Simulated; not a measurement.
# Ni2Ta2N2, PBE +U: a self-consistent calculation at fixed positions

Program: an electronic-structure code (development build), plane waves with its own PAW datasets. The cell is a known structure type with other elements put in, at an estimated volume. It was generated, and needn't be a real material.

## Input

Lengths are in Å, energies in eV and positions fractional. Keys for the starting density, mixing and convergence are left out.

```yaml
crystal:
  lattice:
    - [2.91949, 0.0, 0.0]
    - [0.0, 2.91949, 0.0]
    - [0.0, 0.0, 7.391113]
  atoms:
    - { symbol: Ni, position: [0.0, 0.5, 0.9], spin: 2, spin_axis: [0.63714, 0.10034, -0.76419] }
    - { symbol: Ni, position: [0.5, 0.0, 0.1], spin: 2, spin_axis: [0.12183, 0.65261, 0.74784] }
    - { symbol: Ta, position: [0.0, 0.5, 0.335] }
    - { symbol: Ta, position: [0.5, 0.0, 0.665] }
    - { symbol: "N", position: [0.0, 0.5, 0.617] }
    - { symbol: "N", position: [0.5, 0.0, 0.383] }
kpoints:
  mp_grid: { grid: [6, 6, 3], shift: [0.0, 0.0, 0.5] }
magnetization:
  noncollinear: true
  spin_orbit: false
scf:
  occupations: { method: fermi_dirac }
hamiltonian:
  pseudopotentials: { kind: paw }
  xc: pbe
  hubbard:
    projectors: all-electron-ortho-atomic
    sites: [{ species: Ni, l: d, u: 2.42, j: 0.91 }]
basis:
  ecutwfc: 420
```

## Result

- Free energy: -32313.8282 eV per cell, -5385.6380 eV per atom (its zero depends on the PAW datasets)
- Energy extrapolated to zero smearing: -32313.7878 eV per cell
- Valence electrons: 72
- k-points at the start of the run: 108
- Spin: spinor wavefunctions, with every site's spin moment under 0.01 μB

Electrons near each atom are the smooth valence density's integral over a sphere (radii in Å: Ni 1.38, Ta 1.40, N 1.02). The spheres may overlap, only waves up to 11 Å⁻¹ are summed, and the values aren't ionic charges.

| Atom | Electrons |
|---|---|
| Ni 1 | 17.93 |
| Ni 2 | 17.93 |
| Ta 3 | 11.98 |
| Ta 4 | 11.98 |
| N 5 | 5.31 |
| N 6 | 5.31 |

Eigenvalues of the Hubbard occupation matrices (spin and orbital together):

- Ni 1 3d: 0.86 0.86 0.86 0.86 0.90 0.90 0.91 0.91 0.92 0.92
- Ni 2 3d: 0.86 0.86 0.86 0.86 0.90 0.90 0.91 0.91 0.92 0.92

Long-wave Fourier components of the smooth valence density, as its integral over the cell times exp(-iG·r), in electrons:

| h k l | d, Å | Re | Im |
|---|---|---|---|
| 0 0 1 | 7.391 | 9.20 | 0.00 |
| 0 0 2 | 3.696 | 2.20 | 0.00 |
| 0 1 1 | 2.715 | 0.00 | -9.43 |
| 0 1 -1 | 2.715 | 0.00 | 9.43 |
| 1 0 1 | 2.715 | 0.00 | 9.43 |
| 1 0 -1 | 2.715 | 0.00 | -9.43 |
| 0 0 3 | 2.464 | 5.77 | 0.00 |
| 0 1 2 | 2.291 | 0.00 | -24.8 |
| 0 1 -2 | 2.291 | 0.00 | 24.8 |
| 1 0 2 | 2.291 | 0.00 | 24.8 |
| 1 0 -2 | 2.291 | 0.00 | -24.8 |
| 1 1 0 | 2.064 | -33.3 | 0.00 |
| 1 -1 0 | 2.064 | -33.3 | 0.00 |
| 1 1 1 | 1.988 | -10.2 | 0.00 |

This state isn't known to be the ground state.
